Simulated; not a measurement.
# PdLu, PBE: a self-consistent calculation at fixed positions

Program: an electronic-structure code (development build), plane waves with its own PAW datasets. The cell is a crystal's, with a point defect. It was generated, and needn't be a real material.

## Input

Lengths are in Å, energies in eV and positions fractional. Keys for the starting density, mixing and convergence are left out.

```yaml
crystal:
  lattice:
    - [3.414072, -0.072099, 3.7e-05]
    - [-0.072099, 3.397193, 0.002288]
    - [3.7e-05, 0.002288, 3.298391]
  atoms:
    - { symbol: Pd, position: [0.975844, 0.014787, 0.991541] }
    - { symbol: Lu, position: [0.536933, 0.534642, 0.421417] }
kpoints:
  mp_grid: { grid: [5, 5, 6], shift: [0.0, 0.0, 0.0] }
magnetization:
  spin_polarized: false
scf:
  occupations: { method: methfessel_paxton, width: 0.0268 }
  lower_state_search: "off"
hamiltonian:
  pseudopotentials: { kind: paw }
  xc: pbe
basis:
  ecutwfc: 420
```

## Result

- Free energy: -21706.7373 eV per cell, -10853.3687 eV per atom (its zero depends on the PAW datasets)
- Energy extrapolated to zero smearing: -21706.7374 eV per cell
- Valence electrons: 43
- k-points at the start of the run: 76
- Spin: not polarised

Electrons near each atom are the smooth valence density's integral over a sphere (radii in Å: Pd 1.40, Lu 1.40). The spheres may overlap, only waves up to 11 Å⁻¹ are summed, and the values aren't ionic charges.

| Atom | Electrons |
|---|---|
| Pd 1 | 17.46 |
| Lu 2 | 23.04 |

Long-wave Fourier components of the smooth valence density, as its integral over the cell times exp(-iG·r), in electrons:

| h k l | d, Å | Re | Im |
|---|---|---|---|
| 1 0 0 | 3.412 | -5.25 | 6.20 |
| 0 1 0 | 3.395 | -5.20 | 2.79 |
| 0 0 1 | 3.298 | -3.44 | -7.95 |
| 1 -1 0 | 2.459 | 24.4 | 2.12 |
| 1 0 1 | 2.372 | 23.2 | 5.67 |
| 1 0 -1 | 2.371 | 20.1 | -8.77 |
| 0 1 1 | 2.367 | 23.3 | 3.61 |
| 0 1 -1 | 2.364 | 20.2 | -10.8 |
| 1 1 0 | 2.357 | 22.3 | -5.77 |
| 1 -1 -1 | 1.972 | -3.84 | 7.40 |
| 1 -1 1 | 1.971 | -4.18 | -3.63 |
| 1 1 1 | 1.919 | -5.24 | 0.23 |
| 1 1 -1 | 1.917 | -0.26 | 9.78 |
| 2 0 0 | 1.706 | 14.6 | -2.94 |

This state isn't known to be the ground state.
